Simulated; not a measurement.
# Tb2Cr2O8, PBE: a self-consistent calculation at fixed positions

Program: an electronic-structure code (development build), plane waves with its own PAW datasets. The cell matches entry 1008092 of the Crystallography Open Database, at 1.047 times its volume per atom.

## Input

Lengths are in Å, energies in eV and positions fractional. Keys for the starting density, mixing and convergence are left out.

```yaml
crystal:
  lattice:
    - [-3.638197, 3.638197, 3.18888]
    - [3.638197, -3.638197, 3.18888]
    - [3.638197, 3.638197, -3.18888]
  atoms:
    - { symbol: Tb, position: [0.0, 0.0, 0.0] }
    - { symbol: Tb, position: [0.75, 0.25, 0.5] }
    - { symbol: Cr, position: [0.5, 0.5, 0.0] }
    - { symbol: Cr, position: [0.25, 0.75, 0.5] }
    - { symbol: O, position: [0.508, 0.327, 0.181] }
    - { symbol: O, position: [0.077, 0.396, 0.319] }
    - { symbol: O, position: [0.146, 0.327, 0.819] }
    - { symbol: O, position: [0.077, 0.758, 0.681] }
    - { symbol: O, position: [0.242, 0.923, 0.319] }
    - { symbol: O, position: [0.673, 0.492, 0.819] }
    - { symbol: O, position: [0.604, 0.923, 0.681] }
    - { symbol: O, position: [0.673, 0.854, 0.181] }
kpoints:
  mp_grid: { grid: [4, 4, 4], shift: [0.0, 0.0, 0.0] }
magnetization:
  spin_polarized: false
scf:
  occupations: { method: fermi_dirac }
  lower_state_search: "off"
hamiltonian:
  pseudopotentials: { kind: paw }
  xc: pbe
basis:
  ecutwfc: 420
```

## Result

- Free energy: -31182.9107 eV per cell, -2598.5759 eV per atom (its zero depends on the PAW datasets)
- Energy extrapolated to zero smearing: -31182.0544 eV per cell
- Valence electrons: 114
- k-points at the start of the run: 13
- Spin: not polarised

Electrons near each atom are the smooth valence density's integral over a sphere (radii in Å: Tb 1.40, Cr 1.40, O 0.95). The spheres may overlap, only waves up to 11 Å⁻¹ are summed, and the values aren't ionic charges.

| Atom | Electrons |
|---|---|
| Tb 1 | 16.82 |
| Tb 2 | 16.82 |
| Cr 3 | 15.81 |
| Cr 4 | 15.81 |
| O 5 | 5.68 |
| O 6 | 5.68 |
| O 7 | 5.68 |
| O 8 | 5.68 |
| O 9 | 5.68 |
| O 10 | 5.68 |
| O 11 | 5.68 |
| O 12 | 5.68 |

Long-wave Fourier components of the smooth valence density, as its integral over the cell times exp(-iG·r), in electrons:

| h k l | d, Å | Re | Im |
|---|---|---|---|
| 0 1 0 | 4.796 | 1.99 | -1.99 |
| 0 1 -1 | 4.796 | 1.99 | 1.99 |
| 1 0 0 | 4.796 | 1.99 | 1.99 |
| 1 0 -1 | 4.796 | 1.99 | -1.99 |
| 1 -1 1 | 3.638 | 53.7 | 0.00 |
| 1 -1 -1 | 3.638 | 53.7 | 0.00 |
| 0 1 1 | 2.899 | -4.97 | -4.97 |
| 0 1 -2 | 2.899 | -4.97 | 4.97 |
| 1 0 1 | 2.899 | -4.97 | 4.97 |
| 1 0 -2 | 2.899 | -4.97 | -4.97 |
| 1 -2 0 | 2.899 | -4.97 | 4.97 |
| 1 -2 1 | 2.899 | -4.97 | -4.97 |
| 2 -1 0 | 2.899 | -4.97 | 4.97 |
| 2 -1 -1 | 2.899 | -4.97 | -4.97 |

This state isn't known to be the ground state.
